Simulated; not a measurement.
# SnC2O6Mg, r2SCAN: a self-consistent calculation at fixed positions

Program: an electronic-structure code (development build), plane waves with its own PAW datasets. The cell is a known structure type with other elements put in, at an estimated volume. It was generated, and needn't be a real material.

## Input

Lengths are in Å, energies in eV and positions fractional. Keys for the starting density, mixing and convergence are left out.

```yaml
crystal:
  lattice:
    - [2.374207, 4.112246, 0.0]
    - [-2.374207, 4.112246, 0.0]
    - [-2.374207, 1.370745, 5.020457]
  atoms:
    - { symbol: Sn, position: [0.5, 0.0, 0.5] }
    - { symbol: C, position: [0.27, 0.46, 0.81] }
    - { symbol: C, position: [0.73, 0.54, 0.19] }
    - { symbol: O, position: [0.524, 0.243, 0.735] }
    - { symbol: O, position: [0.233, 0.789, 0.735] }
    - { symbol: O, position: [0.978, 0.498, 0.735] }
    - { symbol: O, position: [0.476, 0.757, 0.265] }
    - { symbol: O, position: [0.767, 0.211, 0.265] }
    - { symbol: O, position: [0.022, 0.502, 0.265] }
    - { symbol: Mg, position: [0.0, 0.0, 0.0] }
kpoints:
  mp_grid: { grid: [5, 5, 4], shift: [0.0, 0.0, 0.5] }
magnetization:
  spin_polarized: false
scf:
  occupations: { method: fermi_dirac, width: 0.0253 }
  lower_state_search: "off"
hamiltonian:
  pseudopotentials: { kind: paw }
  xc: r2scan
basis:
  ecutwfc: 500
```

## Result

- Free energy: -11877.5103 eV per cell, -1187.7510 eV per atom (its zero depends on the PAW datasets)
- Energy extrapolated to zero smearing: -11877.5056 eV per cell
- Valence electrons: 68
- k-points at the start of the run: 50
- Spin: not polarised

Electrons near each atom are the smooth valence density's integral over a sphere (radii in Å: Sn 1.40, C 1.06, O 0.95, Mg 1.40). The spheres may overlap, only waves up to 11 Å⁻¹ are summed, and the values aren't ionic charges.

| Atom | Electrons |
|---|---|
| Sn 1 | 12.36 |
| C 2 | 5.34 |
| C 3 | 5.34 |
| O 4 | 5.95 |
| O 5 | 5.95 |
| O 6 | 5.95 |
| O 7 | 5.95 |
| O 8 | 5.95 |
| O 9 | 5.95 |
| Mg 10 | 9.24 |

Long-wave Fourier components of the smooth valence density, as its integral over the cell times exp(-iG·r), in electrons:

| h k l | d, Å | Re | Im |
|---|---|---|---|
| 0 0 1 | 5.021 | -3.25 | 0.00 |
| 1 1 0 | 3.967 | -1.47 | 0.00 |
| 0 1 1 | 3.967 | -1.47 | 0.00 |
| 1 0 0 | 3.967 | -1.46 | 0.00 |
| 0 1 0 | 3.609 | 5.05 | 0.00 |
| 1 0 -1 | 3.609 | 5.05 | 0.00 |
| 1 1 1 | 3.609 | 5.05 | 0.00 |
| 1 1 -1 | 2.777 | 23.3 | 0.00 |
| 0 1 2 | 2.777 | 23.3 | 0.00 |
| 1 0 1 | 2.777 | 23.3 | 0.00 |
| 0 0 2 | 2.510 | -11.8 | 0.00 |
| 0 1 -1 | 2.430 | -1.98 | 0.00 |
| 1 0 -2 | 2.430 | -1.98 | 0.00 |
| 1 1 2 | 2.430 | -1.98 | 0.00 |

This state isn't known to be the ground state.
